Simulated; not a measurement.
# NiS, BLYP: a self-consistent calculation at fixed positions

Program: an electronic-structure code (development build), plane waves with its own PAW datasets. The cell is a known structure type with other elements put in, at an estimated volume. It was generated, and needn't be a real material.

## Input

Lengths are in Å, energies in eV and positions fractional. Keys for the starting density, mixing and convergence are left out.

```yaml
crystal:
  lattice:
    - [3.206196, 0.0, 0.0]
    - [0.0, 3.206196, 0.0]
    - [0.0, 0.0, 3.206196]
  atoms:
    - { symbol: Ni, position: [0.5, 0.5, 0.5] }
    - { symbol: S, position: [0.0, 0.0, 0.0] }
kpoints:
  mp_grid: { grid: [6, 6, 6], shift: [0.5, 0.5, 0.5] }
magnetization:
  spin_polarized: false
scf:
  occupations: { method: fermi_dirac }
  lower_state_search: "off"
hamiltonian:
  pseudopotentials: { kind: paw }
  xc: blyp
basis:
  ecutwfc: 420
```

## Result

- Free energy: -6754.0277 eV per cell, -3377.0138 eV per atom (its zero depends on the PAW datasets)
- Energy extrapolated to zero smearing: -6753.9964 eV per cell
- Valence electrons: 24
- k-points at the start of the run: 10
- Spin: not polarised

Electrons near each atom are the smooth valence density's integral over a sphere (radii in Å: Ni 1.38, S 1.32). The spheres may overlap, only waves up to 11 Å⁻¹ are summed, and the values aren't ionic charges.

| Atom | Electrons |
|---|---|
| Ni 1 | 17.07 |
| S 2 | 5.07 |

Long-wave Fourier components of the smooth valence density, as the integral over the cell of the density times exp(-iG·r), in electrons:

| h k l | d, Å | Re | Im |
|---|---|---|---|
| 0 0 1 | 3.206 | -11.1 | 0.00 |
| 0 1 0 | 3.206 | -11.1 | 0.00 |
| 1 0 0 | 3.206 | -11.1 | 0.00 |
| 0 1 1 | 2.267 | 12.9 | 0.00 |
| 0 1 -1 | 2.267 | 12.9 | 0.00 |
| 1 0 1 | 2.267 | 12.9 | 0.00 |
| 1 0 -1 | 2.267 | 12.9 | 0.00 |
| 1 1 0 | 2.267 | 12.9 | 0.00 |
| 1 -1 0 | 2.267 | 12.9 | 0.00 |
| 1 1 1 | 1.851 | -9.35 | 0.00 |
| 1 1 -1 | 1.851 | -9.35 | 0.00 |
| 1 -1 1 | 1.851 | -9.35 | 0.00 |
| 1 -1 -1 | 1.851 | -9.35 | 0.00 |
| 0 0 2 | 1.603 | 8.68 | 0.00 |

This state isn't known to be the ground state. Spin polarisation was switched off, and a magnetic state may lie much lower.
